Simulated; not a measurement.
# Se2ErRb, a composed functional: a self-consistent calculation at fixed positions

Program: an electronic-structure code (development build), plane waves with its own PAW datasets. The cell is strained, with displaced atoms. It was generated, and needn't be a real material.

## Input

Lengths are in Å, energies in eV and positions fractional. Keys for the starting density, mixing and convergence are left out.

```yaml
crystal:
  lattice:
    - [4.241482, 0.024962, -0.034493]
    - [-2.099124, 3.699682, 0.045223]
    - [-0.079666, -2.41366, 8.292683]
  atoms:
    - { symbol: Se, position: [0.29654, 0.473647, 0.698475] }
    - { symbol: Se, position: [0.788914, 0.500354, 0.296123] }
    - { symbol: Er, position: [0.489387, 0.055626, 0.506796] }
    - { symbol: Rb, position: [0.058269, 0.986949, 0.037966] }
kpoints:
  mp_grid: { grid: [5, 5, 2], shift: [0.0, 0.5, 0.0] }
magnetization:
  spin_polarized: false
scf:
  occupations: { method: fermi_dirac }
  lower_state_search: standard
hamiltonian:
  pseudopotentials: { kind: paw }
  xc: { exchange: r2scan, correlation: pbesol }
basis:
  ecutwfc: 500
```

## Result

- Free energy: -26367.7915 eV per cell, -6591.9479 eV per atom (its zero depends on the PAW datasets)
- Energy extrapolated to zero smearing: -26367.5986 eV per cell
- Valence electrons: 63
- k-points at the start of the run: 26
- Spin: not polarised

Electrons near each atom are the smooth valence density's integral over a sphere (radii in Å: Se 1.40, Er 1.40, Rb 1.40). The spheres may overlap, only waves up to 11 Å⁻¹ are summed, and the values aren't ionic charges.

| Atom | Electrons |
|---|---|
| Se 1 | 15.13 |
| Se 2 | 15.13 |
| Er 3 | 19.83 |
| Rb 4 | 7.49 |

Long-wave Fourier components of the smooth valence density, as its integral over the cell times exp(-iG·r), in electrons:

| h k l | d, Å | Re | Im |
|---|---|---|---|
| 0 0 1 | 8.310 | -22.0 | -1.15 |
| 0 0 2 | 4.155 | 0.68 | -4.81 |
| 0 1 -1 | 3.663 | -4.97 | 6.87 |
| 1 0 0 | 3.658 | -11.8 | -2.77 |
| 1 -1 0 | 3.636 | -7.52 | -9.70 |
| 0 1 0 | 3.572 | -4.12 | -7.04 |
| 1 0 -1 | 3.555 | -1.21 | 7.58 |
| 1 -1 1 | 3.495 | -3.73 | 10.3 |
| 1 -1 -1 | 3.188 | 37.3 | -1.83 |
| 1 0 1 | 3.173 | 39.8 | -7.59 |
| 0 1 -2 | 3.168 | 37.8 | -0.61 |
| 0 1 1 | 2.999 | -0.91 | 5.76 |
| 1 0 -2 | 2.981 | 2.30 | -5.65 |
| 1 -1 2 | 2.923 | -1.12 | -11.1 |

This state isn't known to be the ground state.
